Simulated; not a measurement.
# Ir4Y2Si4, PBE: a self-consistent calculation at fixed positions

Program: an electronic-structure code (development build), plane waves with its own PAW datasets. The cell is disordered. It was generated, and needn't be a real material.

## Input

Lengths are in Å, energies in eV and positions fractional. Keys for the starting density, mixing and convergence are left out.

```yaml
crystal:
  lattice:
    - [6.404754, -0.249431, -0.209002]
    - [0.050384, 5.609579, -1.260441]
    - [-0.077134, 1.21414, 4.861441]
  atoms:
    - { symbol: Ir, position: [0.223575, 0.555042, 0.404224] }
    - { symbol: Ir, position: [0.170168, 0.262595, 0.980582] }
    - { symbol: Ir, position: [0.706507, 0.516247, 0.272473] }
    - { symbol: Ir, position: [0.409675, 0.171603, 0.581444] }
    - { symbol: "Y", position: [0.551979, 0.974433, 0.096492] }
    - { symbol: "Y", position: [0.958307, 0.120173, 0.468293] }
    - { symbol: Si, position: [0.433095, 0.560124, 0.854542] }
    - { symbol: Si, position: [0.734563, 0.360801, 0.822958] }
    - { symbol: Si, position: [0.712336, 0.761459, 0.668175] }
    - { symbol: Si, position: [0.182717, 0.837726, 0.826331] }
kpoints:
  mp_grid: { grid: [3, 3, 4], shift: [0.5, 0.5, 0.5] }
magnetization:
  spin_polarized: false
scf:
  occupations: { method: fermi_dirac }
  lower_state_search: "off"
hamiltonian:
  pseudopotentials: { kind: paw }
  xc: pbe
basis:
  ecutwfc: 420
```

## Result

- Free energy: -57981.4256 eV per cell, -5798.1426 eV per atom (its zero depends on the PAW datasets)
- Energy extrapolated to zero smearing: -57981.2967 eV per cell
- Valence electrons: 106
- k-points at the start of the run: 18
- Spin: not polarised

Electrons near each atom are the smooth valence density's integral over a sphere (radii in Å: Ir 1.40, Y 1.40, Si 1.40). The spheres may overlap, only waves up to 11 Å⁻¹ are summed, and the values aren't ionic charges.

| Atom | Electrons |
|---|---|
| Ir 1 | 15.75 |
| Ir 2 | 15.97 |
| Ir 3 | 15.91 |
| Ir 4 | 16.01 |
| Y 5 | 9.13 |
| Y 6 | 9.08 |
| Si 7 | 4.00 |
| Si 8 | 3.69 |
| Si 9 | 3.55 |
| Si 10 | 3.42 |

Long-wave Fourier components of the smooth valence density, as its integral over the cell times exp(-iG·r), in electrons:

| h k l | d, Å | Re | Im |
|---|---|---|---|
| 1 0 0 | 6.401 | -9.38 | -14.4 |
| 0 1 0 | 5.747 | -10.4 | -21.4 |
| 0 0 1 | 5.002 | -10.4 | -10.5 |
| 1 -1 0 | 4.321 | 8.43 | 1.96 |
| 1 1 0 | 4.233 | -15.5 | -3.09 |
| 1 0 -1 | 4.053 | -8.81 | 3.20 |
| 1 0 1 | 3.839 | 11.0 | 1.09 |
| 0 1 1 | 3.816 | 12.3 | 13.8 |
| 0 1 -1 | 3.732 | -3.03 | -16.1 |
| 1 -1 -1 | 3.362 | 0.98 | 2.49 |
| 1 1 -1 | 3.264 | -4.89 | -8.73 |
| 2 0 0 | 3.201 | -13.1 | -9.71 |
| 1 1 1 | 3.199 | -16.0 | -17.1 |
| 1 -1 1 | 3.185 | 6.91 | 8.71 |

This state isn't known to be the ground state.
